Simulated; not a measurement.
# BiRbF6, r2SCAN with spin-orbit coupling: a self-consistent calculation at fixed positions

Program: an electronic-structure code (development build), plane waves with its own PAW datasets. The cell matches entry 1527498 of the Crystallography Open Database, at 1.041 times its volume per atom.

## Input

Lengths are in Å, energies in eV and positions fractional. Keys for the starting density, mixing and convergence are left out.

```yaml
crystal:
  lattice:
    - [3.908321, 2.256467, 2.665351]
    - [-3.908321, 2.256467, 2.665351]
    - [0.0, -4.512945, 2.665351]
  atoms:
    - { symbol: Bi, position: [0.0, 0.0, 0.0] }
    - { symbol: Rb, position: [0.5, 0.5, 0.5] }
    - { symbol: F, position: [0.716, 0.789, 0.103] }
    - { symbol: F, position: [0.103, 0.716, 0.789] }
    - { symbol: F, position: [0.789, 0.103, 0.716] }
    - { symbol: F, position: [0.284, 0.211, 0.897] }
    - { symbol: F, position: [0.897, 0.284, 0.211] }
    - { symbol: F, position: [0.211, 0.897, 0.284] }
kpoints:
  mp_grid: { grid: [4, 4, 4], shift: [0.5, 0.5, 0.5] }
magnetization:
  noncollinear: true
  spin_orbit: true
scf:
  occupations: { method: methfessel_paxton, width: 0.0714 }
hamiltonian:
  pseudopotentials: { kind: paw_fr }
  xc: r2scan
basis:
  ecutwfc: 500
```

## Result

- Free energy: -20510.1202 eV per cell, -2563.7650 eV per atom (its zero depends on the PAW datasets)
- Energy extrapolated to zero smearing: -20510.1202 eV per cell
- Valence electrons: 66
- k-points at the start of the run: 12
- Spin: spinor wavefunctions, with every site's spin moment under 0.01 μB

Electrons near each atom are the smooth valence density's integral over a sphere (radii in Å: Bi 1.40, Rb 1.40, F 0.96). The spheres may overlap, only waves up to 11 Å⁻¹ are summed, and the values aren't ionic charges.

| Atom | Electrons |
|---|---|
| Bi 1 | 13.95 |
| Rb 2 | 7.44 |
| F 3 | 6.77 |
| F 4 | 6.77 |
| F 5 | 6.77 |
| F 6 | 6.77 |
| F 7 | 6.77 |
| F 8 | 6.77 |

Long-wave Fourier components of the smooth valence density, as its integral over the cell times exp(-iG·r), in electrons:

| h k l | d, Å | Re | Im |
|---|---|---|---|
| 0 1 0 | 5.167 | 15.5 | 0.00 |
| 1 0 0 | 5.167 | 15.5 | 0.00 |
| 0 0 1 | 5.167 | 15.5 | 0.00 |
| 1 -1 0 | 3.908 | 11.9 | 0.00 |
| 0 1 -1 | 3.908 | 11.9 | 0.00 |
| 1 0 -1 | 3.908 | 11.9 | 0.00 |
| 0 1 1 | 3.442 | 16.0 | 0.00 |
| 1 0 1 | 3.442 | 16.0 | 0.00 |
| 1 1 0 | 3.442 | 16.0 | 0.00 |
| 1 -1 1 | 3.117 | 10.5 | 0.00 |
| 1 -1 -1 | 3.117 | 10.5 | 0.00 |
| 1 1 -1 | 3.117 | 10.5 | 0.00 |
| 1 1 1 | 2.665 | -20.6 | 0.00 |
| 0 2 0 | 2.583 | -5.28 | 0.00 |

This state isn't known to be the ground state.
